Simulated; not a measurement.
# GaTe, PBE with spin-orbit coupling: a self-consistent calculation at fixed positions

Program: an electronic-structure code (development build), plane waves with its own PAW datasets. The cell is a known structure type with other elements put in, at an estimated volume. It was generated, and needn't be a real material.

## Input

Lengths are in Å, energies in eV and positions fractional. Keys for the starting density, mixing and convergence are left out.

```yaml
crystal:
  lattice:
    - [4.251406, 2.45455, 3.602887]
    - [-4.251406, 2.45455, 3.602887]
    - [0.0, -4.9091, 3.602887]
  atoms:
    - { symbol: Ga, position: [0.2383, 0.2383, 0.2383] }
    - { symbol: Te, position: [0.7617, 0.7617, 0.7617] }
kpoints:
  mp_grid: { grid: [3, 3, 3], shift: [0.5, 0.5, 0.5] }
magnetization:
  noncollinear: true
  spin_orbit: true
scf:
  occupations: { method: fermi_dirac, width: 0.0102 }
hamiltonian:
  pseudopotentials: { kind: paw_fr }
  xc: pbe
basis:
  ecutwfc: 420
```

## Result

- Free energy: -10762.3344 eV per cell, -5381.1672 eV per atom (its zero depends on the PAW datasets)
- Energy extrapolated to zero smearing: -10762.3297 eV per cell
- Valence electrons: 29
- k-points at the start of the run: 6
- Spin: spinor wavefunctions, with every site's spin moment under 0.01 μB

Electrons near each atom are the smooth valence density's integral over a sphere (radii in Å: Ga 1.40, Te 1.40). The spheres may overlap, only waves up to 11 Å⁻¹ are summed, and the values aren't ionic charges.

| Atom | Electrons |
|---|---|
| Ga 1 | 11.32 |
| Te 2 | 13.90 |

Long-wave Fourier components of the smooth valence density, as the integral over the cell of the density times exp(-iG·r), in electrons:

| h k l | d, Å | Re | Im |
|---|---|---|---|
| 0 0 1 | 6.086 | 1.87 | 2.63 |
| 0 1 0 | 6.086 | 1.87 | 2.63 |
| 1 0 0 | 6.086 | 1.87 | 2.63 |
| 0 1 1 | 4.357 | -22.3 | 0.25 |
| 1 0 1 | 4.357 | -22.3 | 0.25 |
| 1 1 0 | 4.357 | -22.3 | 0.25 |
| 1 0 -1 | 4.251 | 22.3 | 0.00 |
| 0 1 -1 | 4.251 | 22.3 | 0.00 |
| 1 -1 0 | 4.251 | 22.3 | 0.00 |
| 1 1 1 | 3.603 | -4.48 | -0.93 |
| 1 -1 1 | 3.485 | 1.47 | 0.82 |
| 1 -1 -1 | 3.485 | 1.47 | -0.82 |
| 1 1 -1 | 3.485 | 1.47 | 0.82 |
| 0 0 2 | 3.043 | -18.3 | 0.05 |

A later search on this cell and these settings reached a state 57 meV per atom lower, so the state above isn't the ground state.
